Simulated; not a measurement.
# B2Co2La, r2SCAN: a self-consistent calculation at fixed positions

Program: an electronic-structure code (development build), plane waves with its own PAW datasets. The cell is a known structure type with other elements put in, at an estimated volume. It was generated, and needn't be a real material.

## Input

Lengths are in Å, energies in eV and positions fractional. Keys for the starting density, mixing and convergence are left out.

```yaml
crystal:
  lattice:
    - [0.0, 3.69411, 0.0]
    - [3.69411, 0.0, 0.0]
    - [1.847055, 1.847055, -4.841901]
  atoms:
    - { symbol: B, position: [0.375, 0.375, 0.25] }
    - { symbol: B, position: [0.625, 0.625, 0.75] }
    - { symbol: Co, position: [0.75, 0.25, 0.5] }
    - { symbol: Co, position: [0.25, 0.75, 0.5] }
    - { symbol: La, position: [0.0, 0.0, 0.0] }
kpoints:
  mp_grid: { grid: [5, 5, 4], shift: [0.5, 0.5, 0.0] }
magnetization:
  spin_polarized: false
scf:
  occupations: { method: cold, width: 0.1034 }
  lower_state_search: "off"
hamiltonian:
  pseudopotentials: { kind: paw }
  xc: r2scan
basis:
  ecutwfc: 500
```

## Result

- Free energy: -16841.4626 eV per cell, -3368.2925 eV per atom (its zero depends on the PAW datasets)
- Energy extrapolated to zero smearing: -16841.4634 eV per cell
- Valence electrons: 51
- k-points at the start of the run: 33
- Spin: not polarised

Electrons near each atom are the smooth valence density's integral over a sphere (radii in Å: B 1.15, Co 1.39, La 1.40). The spheres may overlap, only waves up to 11 Å⁻¹ are summed, and the values aren't ionic charges.

| Atom | Electrons |
|---|---|
| B 1 | 2.68 |
| B 2 | 2.68 |
| Co 3 | 17.04 |
| Co 4 | 17.04 |
| La 5 | 8.38 |

Long-wave Fourier components of the smooth valence density, as its integral over the cell times exp(-iG·r), in electrons:

| h k l | d, Å | Re | Im |
|---|---|---|---|
| 0 0 1 | 4.842 | -22.9 | 0.00 |
| 0 1 0 | 3.451 | 2.64 | 0.00 |
| 0 1 1 | 3.451 | 2.64 | 0.00 |
| 1 0 0 | 3.451 | 2.64 | 0.00 |
| 1 0 1 | 3.451 | 2.64 | 0.00 |
| 1 1 1 | 2.612 | -18.1 | 0.00 |
| 1 -1 0 | 2.612 | -18.1 | 0.00 |
| 0 1 2 | 2.431 | 3.83 | 0.00 |
| 0 1 -1 | 2.431 | 3.83 | 0.00 |
| 1 0 2 | 2.431 | 3.83 | 0.00 |
| 1 0 -1 | 2.431 | 3.83 | 0.00 |
| 0 0 2 | 2.421 | 22.8 | 0.00 |
| 1 1 0 | 2.299 | 23.6 | 0.00 |
| 1 1 2 | 2.299 | 23.6 | 0.00 |

This state isn't known to be the ground state.
